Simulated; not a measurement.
# Fe8SnMo6, r2SCAN: a self-consistent calculation at fixed positions

Program: an electronic-structure code (development build), plane waves with its own PAW datasets. The cell is a known structure type with other elements put in, at an estimated volume. It was generated, and needn't be a real material.

## Input

Lengths are in Å, energies in eV and positions fractional. Keys for the starting density, mixing and convergence are left out.

```yaml
crystal:
  lattice:
    - [5.867027, 0.0, 0.0]
    - [0.030724, 5.866946, 0.0]
    - [0.030724, 0.030562, 5.866865]
  atoms:
    - { symbol: Fe, position: [0.37939, 0.12593, 0.74358] }
    - { symbol: Fe, position: [0.74358, 0.37939, 0.12593] }
    - { symbol: Fe, position: [0.12593, 0.74358, 0.37939] }
    - { symbol: Fe, position: [0.62061, 0.87407, 0.25642] }
    - { symbol: Fe, position: [0.25642, 0.62061, 0.87407] }
    - { symbol: Fe, position: [0.87407, 0.25642, 0.62061] }
    - { symbol: Fe, position: [0.24117, 0.24117, 0.24117] }
    - { symbol: Fe, position: [0.75883, 0.75883, 0.75883] }
    - { symbol: Sn, position: [0.0, 0.0, 0.0] }
    - { symbol: Mo, position: [0.22509, 0.41632, 0.56109] }
    - { symbol: Mo, position: [0.56109, 0.22509, 0.41632] }
    - { symbol: Mo, position: [0.41632, 0.56109, 0.22509] }
    - { symbol: Mo, position: [0.77491, 0.58368, 0.43891] }
    - { symbol: Mo, position: [0.43891, 0.77491, 0.58368] }
    - { symbol: Mo, position: [0.58368, 0.43891, 0.77491] }
kpoints:
  mp_grid: { grid: [3, 3, 3], shift: [0.5, 0.5, 0.5] }
magnetization:
  spin_polarized: false
scf:
  occupations: { method: fermi_dirac, width: 0.0614 }
  lower_state_search: "off"
hamiltonian:
  pseudopotentials: { kind: paw }
  xc: r2scan
basis:
  ecutwfc: 500
```

## Result

- Free energy: -71697.5885 eV per cell, -4779.8392 eV per atom (its zero depends on the PAW datasets)
- Energy extrapolated to zero smearing: -71697.4872 eV per cell
- Valence electrons: 226
- k-points at the start of the run: 6
- Spin: not polarised

Electrons near each atom are the smooth valence density's integral over a sphere (radii in Å: Fe 1.40, Sn 1.40, Mo 1.40). The spheres may overlap, only waves up to 11 Å⁻¹ are summed, and the values aren't ionic charges.

| Atom | Electrons |
|---|---|
| Fe 1 | 16.71 |
| Fe 2 | 16.71 |
| Fe 3 | 16.71 |
| Fe 4 | 16.71 |
| Fe 5 | 16.71 |
| Fe 6 | 16.71 |
| Fe 7 | 16.89 |
| Fe 8 | 16.89 |
| Sn 9 | 12.51 |
| Mo 10 | 14.28 |
| Mo 11 | 14.28 |
| Mo 12 | 14.28 |
| Mo 13 | 14.28 |
| Mo 14 | 14.28 |
| Mo 15 | 14.28 |

Long-wave Fourier components of the smooth valence density, as its integral over the cell times exp(-iG·r), in electrons:

| h k l | d, Å | Re | Im |
|---|---|---|---|
| 0 0 1 | 5.867 | -27.1 | 0.00 |
| 0 1 0 | 5.867 | -27.1 | 0.00 |
| 1 0 0 | 5.867 | -27.1 | 0.00 |
| 0 1 1 | 4.159 | 6.26 | 0.00 |
| 1 0 1 | 4.159 | 6.26 | 0.00 |
| 1 1 0 | 4.159 | 6.26 | 0.00 |
| 0 1 -1 | 4.138 | 8.50 | 0.00 |
| 1 0 -1 | 4.138 | 8.50 | 0.00 |
| 1 -1 0 | 4.138 | 8.50 | 0.00 |
| 1 1 1 | 3.405 | 21.0 | 0.00 |
| 1 -1 -1 | 3.381 | 15.8 | 0.00 |
| 1 1 -1 | 3.381 | 15.8 | 0.00 |
| 1 -1 1 | 3.381 | 15.8 | 0.00 |
| 0 0 2 | 2.933 | -32.2 | 0.00 |

This state isn't known to be the ground state.
